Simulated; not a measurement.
# Ir2LiO6Ag3, r2SCAN: a self-consistent calculation at fixed positions

Program: an electronic-structure code (development build), plane waves with its own PAW datasets. The cell is a slab in vacuum. It was generated, and needn't be a real material.

## Input

Lengths are in Å, energies in eV and positions fractional. Keys for the starting density, mixing and convergence are left out.

```yaml
crystal:
  lattice:
    - [5.222498, 0.0, 0.0]
    - [0.948978, 6.444413, 0.0]
    - [0.0, 0.0, 21.00803332]
  atoms:
    - { symbol: Ir, position: [0.573904, 0.102581, 0.51069345] }
    - { symbol: Ir, position: [0.071037, 0.159932, 0.58201087] }
    - { symbol: Li, position: [0.111862, 0.030633, 0.43922216] }
    - { symbol: O, position: [0.288561, 0.911353, 0.52582054] }
    - { symbol: O, position: [0.373719, 0.340861, 0.5701225] }
    - { symbol: O, position: [0.765979, 0.000955, 0.59539287] }
    - { symbol: O, position: [0.413561, 0.190716, 0.42691273] }
    - { symbol: O, position: [0.886091, 0.255417, 0.49926143] }
    - { symbol: O, position: [0.785507, 0.884459, 0.44904869] }
    - { symbol: Ag, position: [0.37034, 0.507467, 0.40460713] }
    - { symbol: Ag, position: [0.83842, 0.581208, 0.477494] }
    - { symbol: Ag, position: [0.322915, 0.633292, 0.54301397] }
kpoints:
  mp_grid: { grid: [4, 3, 1], shift: [0.0, 0.5, 0.0] }
magnetization:
  spin_polarized: false
scf:
  occupations: { method: fermi_dirac }
  lower_state_search: "off"
hamiltonian:
  pseudopotentials: { kind: paw }
  xc: r2scan
efield:
  axis: 3
  dipole_correction: true
basis:
  ecutwfc: 500
```

## Result

- Free energy: -50311.7159 eV per cell, -4192.6430 eV per atom (its zero depends on the PAW datasets)
- Energy extrapolated to zero smearing: -50311.5966 eV per cell
- Valence electrons: 130
- k-points at the start of the run: 7
- Spin: not polarised

Electrons near each atom are the smooth valence density's integral over a sphere (radii in Å: Ir 1.40, Li 1.40, O 0.95, Ag 1.40). The spheres may overlap, only waves up to 11 Å⁻¹ are summed, and the values aren't ionic charges.

| Atom | Electrons |
|---|---|
| Ir 1 | 16.00 |
| Ir 2 | 15.75 |
| Li 3 | 3.00 |
| O 4 | 5.71 |
| O 5 | 5.64 |
| O 6 | 5.52 |
| O 7 | 5.60 |
| O 8 | 5.64 |
| O 9 | 5.56 |
| Ag 10 | 17.92 |
| Ag 11 | 18.07 |
| Ag 12 | 18.52 |

Long-wave Fourier components of the smooth valence density, as its integral over the cell times exp(-iG·r), in electrons:

| h k l | d, Å | Re | Im |
|---|---|---|---|
| 0 0 1 | 21.008 | -120 | 2.41 |
| 0 0 2 | 10.504 | 91.8 | -4.94 |
| 0 0 3 | 7.003 | -55.6 | 7.49 |
| 0 1 0 | 6.444 | -7.64 | -8.96 |
| 0 1 1 | 6.161 | 11.6 | 19.8 |
| 0 1 -1 | 6.161 | 1.51 | -5.63 |
| 0 1 2 | 5.493 | -12.0 | -22.4 |
| 0 1 -2 | 5.493 | 4.61 | 18.1 |
| 0 0 4 | 5.252 | 21.3 | -9.64 |
| 1 0 0 | 5.167 | -12.0 | -11.3 |
| 1 0 1 | 5.017 | 11.7 | 16.4 |
| 1 0 -1 | 5.017 | 9.71 | 0.67 |
| 0 1 3 | 4.742 | 9.10 | 16.1 |
| 0 1 -3 | 4.742 | -8.48 | -23.8 |

This state isn't known to be the ground state.
